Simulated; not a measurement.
# O2LiV, r2SCAN0: a self-consistent calculation at fixed positions

Program: an electronic-structure code (development build), plane waves with its own PAW datasets. The cell is a known structure type with other elements put in, then strained and with its atoms displaced. It was generated, and needn't be a real material.

## Input

Lengths are in Å, energies in eV and positions fractional. Keys for the starting density, mixing and convergence are left out.

```yaml
crystal:
  lattice:
    - [2.906139, 0.033226, 0.081816]
    - [-1.424294, 2.53093, -0.063808]
    - [0.116481, -1.742206, 4.722978]
  atoms:
    - { symbol: O, position: [0.223958, 0.411258, 0.738012] }
    - { symbol: O, position: [0.798404, 0.457317, 0.258346] }
    - { symbol: Li, position: [0.965047, 0.998181, 0.975459] }
    - { symbol: V, position: [0.52093, 0.964461, 0.514855], spin: 2.0 }
kpoints:
  mp_grid: { grid: [7, 7, 4], shift: [0, 0, 0] }
magnetization:
  spin_polarized: true
scf:
  occupations: { method: fermi_dirac }
hamiltonian:
  pseudopotentials: { kind: paw }
  xc: r2scan0
basis:
  ecutwfc: 500
```

## Result

- Free energy: -4261.9343 eV per cell, -1065.4836 eV per atom (its zero depends on the PAW datasets)
- Energy extrapolated to zero smearing: -4261.9343 eV per cell
- Valence electrons: 28
- k-points at the start of the run: 99
- Spin: collinear
- Total spin moment of the cell: about 2.0 μB

Electrons near each atom are the smooth valence density's integral over a sphere (radii in Å: O 0.95, Li 1.40, V 1.40). The spheres may overlap, only waves up to 11 Å⁻¹ are summed, and the values aren't ionic charges. The spin moments are the program's own, from other spheres that don't overlap.

| Atom | Electrons | Spin moment, μB |
|---|---|---|
| O 1 | 5.89 | 0.04 |
| O 2 | 5.80 | 0.03 |
| Li 3 | 3.99 | 0.00 |
| V 4 | 12.85 | 1.50 |

Long-wave Fourier components of the smooth valence density, as its integral over the cell times exp(-iG·r), in electrons:

| h k l | d, Å | Re | Im |
|---|---|---|---|
| 0 0 1 | 4.701 | -8.75 | 1.27 |
| 1 0 0 | 2.525 | -3.58 | 1.18 |
| 0 1 -1 | 2.515 | -5.68 | -2.72 |
| 1 -1 0 | 2.434 | -5.50 | 3.12 |
| 1 -1 1 | 2.398 | 1.05 | 1.06 |
| 0 1 0 | 2.381 | 1.47 | -1.50 |
| 1 0 -1 | 2.365 | 1.07 | 0.45 |
| 0 0 2 | 2.351 | 0.91 | -0.96 |
| 1 0 1 | 2.106 | 13.7 | -1.15 |
| 0 1 -2 | 2.084 | 12.9 | 4.40 |
| 1 -1 -1 | 1.983 | 12.3 | -4.27 |
| 1 -1 2 | 1.926 | -2.36 | 3.02 |
| 0 1 1 | 1.872 | -2.79 | 0.01 |
| 1 0 -2 | 1.853 | -4.42 | -0.34 |

This state isn't known to be the ground state. A hybrid can settle in a wrong state on a partly filled d or f shell, so these values are doubtful.
